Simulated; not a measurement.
# Fe4C4O12, PBE +U: a self-consistent calculation at fixed positions

Program: an electronic-structure code (development build), plane waves with its own PAW datasets. The cell matches entry 9016640 of the Crystallography Open Database, at 1.039 times its volume per atom.

## Input

Lengths are in Å, energies in eV and positions fractional. Keys for the starting density, mixing and convergence are left out.

```yaml
crystal:
  lattice:
    - [0.0, 2.73462648, 10.33878191]
    - [-2.36826465, -1.36732337, 10.33878191]
    - [2.36826465, -1.36732337, 10.33878191]
  atoms:
    - { symbol: Fe, position: [0.0, 0.0, 0.0], spin: 4.0 }
    - { symbol: Fe, position: [0.5, 0.5, 0.5], spin: 4.0 }
    - { symbol: Fe, position: [0.25, 0.25, 0.25], spin: -4.0 }
    - { symbol: Fe, position: [0.75, 0.75, 0.75], spin: -4.0 }
    - { symbol: C, position: [0.125, 0.125, 0.125], spin: 0.0 }
    - { symbol: C, position: [0.625, 0.625, 0.625], spin: 0.0 }
    - { symbol: C, position: [0.375, 0.375, 0.375], spin: 0.0 }
    - { symbol: C, position: [0.875, 0.875, 0.875], spin: 0.0 }
    - { symbol: O, position: [0.125, 0.8509, 0.3991], spin: 0.0 }
    - { symbol: O, position: [0.625, 0.3509, 0.8991], spin: 0.0 }
    - { symbol: O, position: [0.3991, 0.125, 0.8509], spin: 0.0 }
    - { symbol: O, position: [0.8991, 0.625, 0.3509], spin: 0.0 }
    - { symbol: O, position: [0.3509, 0.8991, 0.625], spin: 0.0 }
    - { symbol: O, position: [0.8509, 0.3991, 0.125], spin: 0.0 }
    - { symbol: O, position: [0.375, 0.6491, 0.1009], spin: 0.0 }
    - { symbol: O, position: [0.875, 0.1491, 0.6009], spin: 0.0 }
    - { symbol: O, position: [0.1009, 0.375, 0.6491], spin: 0.0 }
    - { symbol: O, position: [0.6009, 0.875, 0.1491], spin: 0.0 }
    - { symbol: O, position: [0.1491, 0.6009, 0.875], spin: 0.0 }
    - { symbol: O, position: [0.6491, 0.1009, 0.375], spin: 0.0 }
kpoints:
  mp_grid: { grid: [5, 5, 5], shift: [0.0, 0.0, 0.0] }
magnetization:
  spin_polarized: true
scf:
  occupations: { method: fermi_dirac }
hamiltonian:
  pseudopotentials: { kind: paw }
  xc: pbe
  hubbard:
    projectors: all-electron-ortho-atomic
    sites: [{ species: Fe, l: d, u_eff: 6.83 }]
total_charge: 2
basis:
  ecutwfc: 420
```

## Result

- Free energy: -25739.1949 eV per cell, -1286.9597 eV per atom (its zero depends on the PAW datasets)
- Energy extrapolated to zero smearing: -25739.1948 eV per cell
- Valence electrons: 150
- k-points at the start of the run: 63 (the crystal's symmetry wasn't imposed)
- Spin: collinear
- Total spin moment of the cell: about 2.0 μB

Electrons near each atom are the smooth valence density's integral over a sphere (radii in Å: Fe 1.40, C 1.06, O 0.95). The spheres may overlap, only waves up to 11 Å⁻¹ are summed, and the values aren't ionic charges. The spin moments are the program's own, from other spheres that don't overlap.

| Atom | Electrons | Spin moment, μB |
|---|---|---|
| Fe 1 | 14.77 | 4.16 |
| Fe 2 | 14.77 | 4.16 |
| Fe 3 | 15.06 | -3.54 |
| Fe 4 | 15.06 | -3.54 |
| C 5 | 5.77 | 0.00 |
| C 6 | 5.77 | 0.00 |
| C 7 | 5.77 | 0.00 |
| C 8 | 5.77 | 0.00 |
| O 9 | 5.92 | 0.05 |
| O 10 | 5.92 | 0.05 |
| O 11 | 5.92 | 0.04 |
| O 12 | 5.92 | 0.04 |
| O 13 | 5.92 | 0.04 |
| O 14 | 5.92 | 0.04 |
| O 15 | 5.92 | 0.05 |
| O 16 | 5.92 | 0.05 |
| O 17 | 5.92 | 0.04 |
| O 18 | 5.92 | 0.04 |
| O 19 | 5.92 | 0.04 |
| O 20 | 5.92 | 0.04 |

Long-wave Fourier components of the smooth valence density, as its integral over the cell times exp(-iG·r), in electrons:

| h k l | d, Å | Re | Im |
|---|---|---|---|
| 2 2 2 | 5.169 | -0.45 | 0.00 |
| 1 0 1 | 3.966 | -0.47 | 0.00 |
| 1 1 0 | 3.966 | -0.47 | 0.00 |
| 0 1 1 | 3.966 | -0.52 | 0.00 |
| 1 1 2 | 3.626 | 25.6 | 0.00 |
| 1 2 1 | 3.626 | 25.5 | 0.00 |
| 2 1 1 | 3.626 | 25.5 | 0.00 |
| 2 3 3 | 2.818 | 62.3 | 0.00 |
| 3 2 3 | 2.818 | 62.2 | 0.00 |
| 3 3 2 | 2.818 | 62.1 | 0.00 |
| 4 4 4 | 2.585 | -13.7 | 0.00 |
| 3 3 4 | 2.474 | -0.77 | 0.00 |
| 3 4 3 | 2.474 | -0.50 | 0.00 |
| 4 3 3 | 2.474 | -0.42 | 0.00 |

This state isn't known to be the ground state.
